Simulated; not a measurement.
# Mo2Zn2O8, r2SCAN +U: a self-consistent calculation at fixed positions

Program: an electronic-structure code (development build), plane waves with its own PAW datasets. The cell is strained, with displaced atoms. It was generated, and needn't be a real material.

## Input

Lengths are in Å, energies in eV and positions fractional. Keys for the starting density, mixing and convergence are left out.

```yaml
crystal:
  lattice:
    - [4.929894, 0.092667, 0.022223]
    - [0.113181, 5.60827, -0.005792]
    - [-0.004733, -0.005466, 4.890957]
  atoms:
    - { symbol: Mo, position: [0.005023, 0.811143, 0.253103] }
    - { symbol: Mo, position: [0.009069, 0.183811, 0.749481] }
    - { symbol: Zn, position: [0.492309, 0.684578, 0.748689] }
    - { symbol: Zn, position: [0.503342, 0.319343, 0.246362] }
    - { symbol: O, position: [0.272885, 0.614808, 0.393024] }
    - { symbol: O, position: [0.744474, 0.632441, 0.087896] }
    - { symbol: O, position: [0.747247, 0.365902, 0.607827] }
    - { symbol: O, position: [0.25645, 0.388189, 0.908531] }
    - { symbol: O, position: [0.786975, 0.891574, 0.562098] }
    - { symbol: O, position: [0.212849, 0.901805, 0.940892] }
    - { symbol: O, position: [0.218091, 0.111478, 0.443889] }
    - { symbol: O, position: [0.786767, 0.094667, 0.060165] }
kpoints:
  mp_grid: { grid: [4, 3, 4], shift: [0.0, 0.5, 0.5] }
magnetization:
  spin_polarized: false
scf:
  occupations: { method: methfessel_paxton, width: 0.2866 }
  lower_state_search: "off"
hamiltonian:
  pseudopotentials: { kind: paw }
  xc: r2scan
  hubbard:
    projectors: all-electron-ortho-atomic
    sites: [{ species: Mo, l: d, u_eff: 3.37 }]
basis:
  ecutwfc: 500
```

## Result

- Free energy: -21129.5646 eV per cell, -1760.7971 eV per atom (its zero depends on the PAW datasets)
- Energy extrapolated to zero smearing: -21129.5646 eV per cell
- Valence electrons: 100
- k-points at the start of the run: 24
- Spin: not polarised

Electrons near each atom are the smooth valence density's integral over a sphere (radii in Å: Mo 1.40, Zn 1.40, O 0.95). The spheres may overlap, only waves up to 11 Å⁻¹ are summed, and the values aren't ionic charges.

| Atom | Electrons |
|---|---|
| Mo 1 | 13.51 |
| Mo 2 | 13.72 |
| Zn 3 | 11.35 |
| Zn 4 | 11.35 |
| O 5 | 5.77 |
| O 6 | 5.71 |
| O 7 | 5.78 |
| O 8 | 5.72 |
| O 9 | 5.76 |
| O 10 | 5.81 |
| O 11 | 5.79 |
| O 12 | 5.77 |

Eigenvalues of the Hubbard occupation matrices (for one spin):

- Mo 1 4d: 0.35 0.36 0.38 0.40 0.41
- Mo 2 4d: 0.35 0.37 0.38 0.40 0.41

Long-wave Fourier components of the smooth valence density, as the integral over the cell of the density times exp(-iG·r), in electrons:

| h k l | d, Å | Re | Im |
|---|---|---|---|
| 0 1 0 | 5.605 | 1.99 | 0.29 |
| 1 0 0 | 4.927 | 4.39 | -1.18 |
| 0 0 1 | 4.891 | 0.66 | 0.29 |
| 1 1 0 | 3.774 | 18.7 | 0.49 |
| 0 1 -1 | 3.689 | -3.43 | 0.05 |
| 0 1 1 | 3.681 | 3.02 | 1.06 |
| 1 -1 0 | 3.631 | 18.8 | 1.03 |
| 1 0 1 | 3.477 | 0.15 | 0.60 |
| 1 0 -1 | 3.465 | 0.07 | -0.32 |
| 1 1 1 | 2.990 | 27.6 | 0.30 |
| 1 1 -1 | 2.986 | -28.3 | 0.65 |
| 1 -1 1 | 2.921 | -26.1 | -0.47 |
| 1 -1 -1 | 2.910 | 26.6 | -0.14 |
| 0 2 0 | 2.803 | -15.5 | -0.03 |

This state isn't known to be the ground state.
